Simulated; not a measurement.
# Sr2Fe4S6, PBE: a self-consistent calculation at fixed positions

Program: an electronic-structure code (development build), plane waves with its own PAW datasets. The cell is a known structure type with other elements put in, then strained and with its atoms displaced. It was generated, and needn't be a real material.

## Input

Lengths are in Å, energies in eV and positions fractional. Keys for the starting density, mixing and convergence are left out.

```yaml
crystal:
  lattice:
    - [4.475061, 5.753286, 0.018283]
    - [4.388128, -5.685225, 0.039101]
    - [-0.034534, 0.009809, -5.317161]
  atoms:
    - { symbol: Sr, position: [0.689342, 0.318909, 0.746719] }
    - { symbol: Sr, position: [0.30805, 0.676527, 0.255722] }
    - { symbol: Fe, position: [0.838282, 0.835793, 0.001484] }
    - { symbol: Fe, position: [0.166868, 0.140631, 0.511564] }
    - { symbol: Fe, position: [0.158843, 0.158018, 0.011812] }
    - { symbol: Fe, position: [0.843432, 0.837485, 0.516985] }
    - { symbol: S, position: [0.572393, 0.829922, 0.771289] }
    - { symbol: S, position: [0.417488, 0.176559, 0.255466] }
    - { symbol: S, position: [0.813494, 0.584082, 0.240992] }
    - { symbol: S, position: [0.170149, 0.418293, 0.764838] }
    - { symbol: S, position: [0.102782, 0.887517, 0.771578] }
    - { symbol: S, position: [0.89933, 0.1122, 0.234653] }
kpoints:
  mp_grid: { grid: [3, 3, 4], shift: [0.5, 0.5, 0.5] }
magnetization:
  spin_polarized: false
scf:
  occupations: { method: fermi_dirac }
  lower_state_search: "off"
hamiltonian:
  pseudopotentials: { kind: paw }
  xc: pbe
basis:
  ecutwfc: 420
```

## Result

- Free energy: -30431.8105 eV per cell, -2535.9842 eV per atom (its zero depends on the PAW datasets)
- Energy extrapolated to zero smearing: -30431.6180 eV per cell
- Valence electrons: 120
- k-points at the start of the run: 18
- Spin: not polarised

Electrons near each atom are the smooth valence density's integral over a sphere (radii in Å: Sr 1.40, Fe 1.40, S 1.32). The spheres may overlap, only waves up to 11 Å⁻¹ are summed, and the values aren't ionic charges.

| Atom | Electrons |
|---|---|
| Sr 1 | 7.89 |
| Sr 2 | 7.89 |
| Fe 3 | 16.07 |
| Fe 4 | 15.84 |
| Fe 5 | 16.06 |
| Fe 6 | 15.77 |
| S 7 | 5.29 |
| S 8 | 5.35 |
| S 9 | 5.38 |
| S 10 | 5.30 |
| S 11 | 5.56 |
| S 12 | 5.45 |

Long-wave Fourier components of the smooth valence density, as the integral over the cell of the density times exp(-iG·r), in electrons:

| h k l | d, Å | Re | Im |
|---|---|---|---|
| 1 0 0 | 7.058 | 29.2 | -0.53 |
| 0 1 0 | 6.954 | 29.5 | 1.37 |
| 1 -1 0 | 5.719 | 49.9 | -3.08 |
| 0 0 1 | 5.317 | 1.91 | 1.35 |
| 1 1 0 | 4.431 | -14.9 | -0.85 |
| 1 0 -1 | 4.263 | 5.60 | 0.03 |
| 0 1 -1 | 4.249 | -2.61 | -1.15 |
| 1 0 1 | 4.230 | -3.54 | 1.61 |
| 0 1 1 | 4.198 | 1.12 | 0.81 |
| 1 -1 1 | 3.901 | 1.73 | 3.20 |
| 1 -1 -1 | 3.886 | -0.41 | 2.64 |
| 2 0 0 | 3.529 | -28.0 | 0.20 |
| 2 -1 0 | 3.522 | 35.4 | -1.14 |
| 1 -2 0 | 3.483 | 37.6 | -3.07 |

This state isn't known to be the ground state. Spin polarisation was switched off, and a magnetic state may lie much lower.
